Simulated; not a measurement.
# TbBPd3, PBE: a self-consistent calculation at fixed positions

Program: an electronic-structure code (development build), plane waves with its own PAW datasets. The cell matches entry 1511299 of the Crystallography Open Database, at 0.998 times its volume per atom.

## Input

Lengths are in Å, energies in eV and positions fractional. Keys for the starting density, mixing and convergence are left out.

```yaml
crystal:
  lattice:
    - [4.13495455, 0.0, 0.0]
    - [0.0, 4.13495455, 0.0]
    - [0.0, 0.0, 4.13495455]
  atoms:
    - { symbol: Tb, position: [0.0, 0.0, 0.0] }
    - { symbol: B, position: [0.5, 0.5, 0.5] }
    - { symbol: Pd, position: [0.0, 0.5, 0.5] }
    - { symbol: Pd, position: [0.5, 0.0, 0.5] }
    - { symbol: Pd, position: [0.5, 0.5, 0.0] }
kpoints:
  mp_grid: { grid: [4, 4, 4], shift: [0.0, 0.0, 0.0] }
magnetization:
  spin_polarized: true
scf:
  occupations: { method: fermi_dirac }
hamiltonian:
  pseudopotentials: { kind: paw }
  xc: pbe
basis:
  ecutwfc: 420
```

## Result

- Free energy: -31020.5363 eV per cell, -6204.1073 eV per atom (its zero depends on the PAW datasets)
- Energy extrapolated to zero smearing: -31020.3993 eV per cell
- Valence electrons: 76
- k-points at the start of the run: 10
- Spin: collinear
- Total spin moment of the cell: about 6.0 μB

Electrons near each atom are the smooth valence density's integral over a sphere (radii in Å: Tb 1.40, B 1.15, Pd 1.40). The spheres may overlap, only waves up to 11 Å⁻¹ are summed, and the values aren't ionic charges. The spin moments are the program's own, from other spheres that don't overlap.

| Atom | Electrons | Spin moment, μB |
|---|---|---|
| Tb 1 | 16.90 | 5.81 |
| B 2 | 3.48 | 0.01 |
| Pd 3 | 17.71 | 0.02 |
| Pd 4 | 17.71 | 0.02 |
| Pd 5 | 17.71 | 0.02 |

Long-wave Fourier components of the smooth valence density, as its integral over the cell times exp(-iG·r), in electrons:

| h k l | d, Å | Re | Im |
|---|---|---|---|
| 0 0 1 | 4.135 | -1.99 | 0.00 |
| 0 1 0 | 4.135 | -1.99 | 0.00 |
| 1 0 0 | 4.135 | -1.99 | 0.00 |
| 0 1 1 | 2.924 | 1.19 | 0.00 |
| 0 1 -1 | 2.924 | 1.19 | 0.00 |
| 1 0 1 | 2.924 | 1.19 | 0.00 |
| 1 0 -1 | 2.924 | 1.19 | 0.00 |
| 1 1 0 | 2.924 | 1.19 | 0.00 |
| 1 -1 0 | 2.924 | 1.19 | 0.00 |
| 1 1 1 | 2.387 | 36.5 | 0.00 |
| 1 1 -1 | 2.387 | 36.5 | 0.00 |
| 1 -1 1 | 2.387 | 36.5 | 0.00 |
| 1 -1 -1 | 2.387 | 36.5 | 0.00 |
| 0 0 2 | 2.067 | 31.7 | 0.00 |

This state isn't known to be the ground state. An open f shell has many self-consistent states, and a run often ends in a higher one.
